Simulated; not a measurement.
# Bi2Cd2I2S4, PBEsol: a self-consistent calculation at fixed positions

Program: an electronic-structure code (development build), plane waves with its own PAW datasets. The cell is a known structure type with other elements put in, then strained and with its atoms displaced. It was generated, and needn't be a real material.

## Input

Lengths are in Å, energies in eV and positions fractional. Keys for the starting density, mixing and convergence are left out.

```yaml
crystal:
  lattice:
    - [0.025454, 4.057378, -0.077959]
    - [6.483556, -1.98722, 0.036593]
    - [0.152474, 0.190489, -9.702835]
  atoms:
    - { symbol: Bi, position: [0.285337, 0.5754, 0.314851] }
    - { symbol: Bi, position: [0.72051, 0.429438, 0.688076] }
    - { symbol: Cd, position: [0.9932, 0.99512, 0.494209] }
    - { symbol: Cd, position: [0.998204, 0.004652, 0.000997] }
    - { symbol: I, position: [0.368102, 0.715514, 0.921198] }
    - { symbol: I, position: [0.64607, 0.279413, 0.075545] }
    - { symbol: S, position: [0.909785, 0.834008, 0.260772] }
    - { symbol: S, position: [0.08606, 0.16276, 0.742107] }
    - { symbol: S, position: [0.342043, 0.710957, 0.565008] }
    - { symbol: S, position: [0.641221, 0.281121, 0.440716] }
kpoints:
  mp_grid: { grid: [5, 3, 2], shift: [0.0, 0.5, 0.0] }
magnetization:
  spin_polarized: false
scf:
  occupations: { method: gaussian, width: 0.0463 }
  lower_state_search: "off"
hamiltonian:
  pseudopotentials: { kind: paw }
  xc: pbesol
basis:
  ecutwfc: 420
```

## Result

- Free energy: -59260.9504 eV per cell, -5926.0950 eV per atom (its zero depends on the PAW datasets)
- Energy extrapolated to zero smearing: -59260.9504 eV per cell
- Valence electrons: 128
- k-points at the start of the run: 16
- Spin: not polarised

Electrons near each atom are the smooth valence density's integral over a sphere (radii in Å: Bi 1.40, Cd 1.40, I 1.40, S 1.32). The spheres may overlap, only waves up to 11 Å⁻¹ are summed, and the values aren't ionic charges.

| Atom | Electrons |
|---|---|
| Bi 1 | 12.68 |
| Bi 2 | 12.68 |
| Cd 3 | 18.66 |
| Cd 4 | 18.73 |
| I 5 | 15.12 |
| I 6 | 15.14 |
| S 7 | 5.31 |
| S 8 | 5.26 |
| S 9 | 5.26 |
| S 10 | 5.25 |

Long-wave Fourier components of the smooth valence density, as its integral over the cell times exp(-iG·r), in electrons:

| h k l | d, Å | Re | Im |
|---|---|---|---|
| 0 0 1 | 9.697 | 6.72 | -0.21 |
| 0 1 0 | 6.495 | 10.4 | 0.25 |
| 0 1 1 | 5.436 | 6.08 | -2.67 |
| 0 1 -1 | 5.358 | 3.60 | -0.17 |
| 0 0 2 | 4.849 | 30.8 | 1.56 |
| 0 1 2 | 3.915 | 13.9 | -0.07 |
| 1 0 0 | 3.884 | 13.2 | 1.46 |
| 1 -1 0 | 3.857 | 12.4 | 1.63 |
| 0 1 -2 | 3.857 | 56.9 | -1.36 |
| 1 0 1 | 3.659 | -11.2 | -0.30 |
| 1 -1 1 | 3.625 | -4.30 | 0.70 |
| 1 0 -1 | 3.555 | -5.65 | 1.21 |
| 1 -1 -1 | 3.545 | -10.1 | 1.58 |
| 0 2 0 | 3.248 | 10.4 | -1.24 |

This state isn't known to be the ground state.
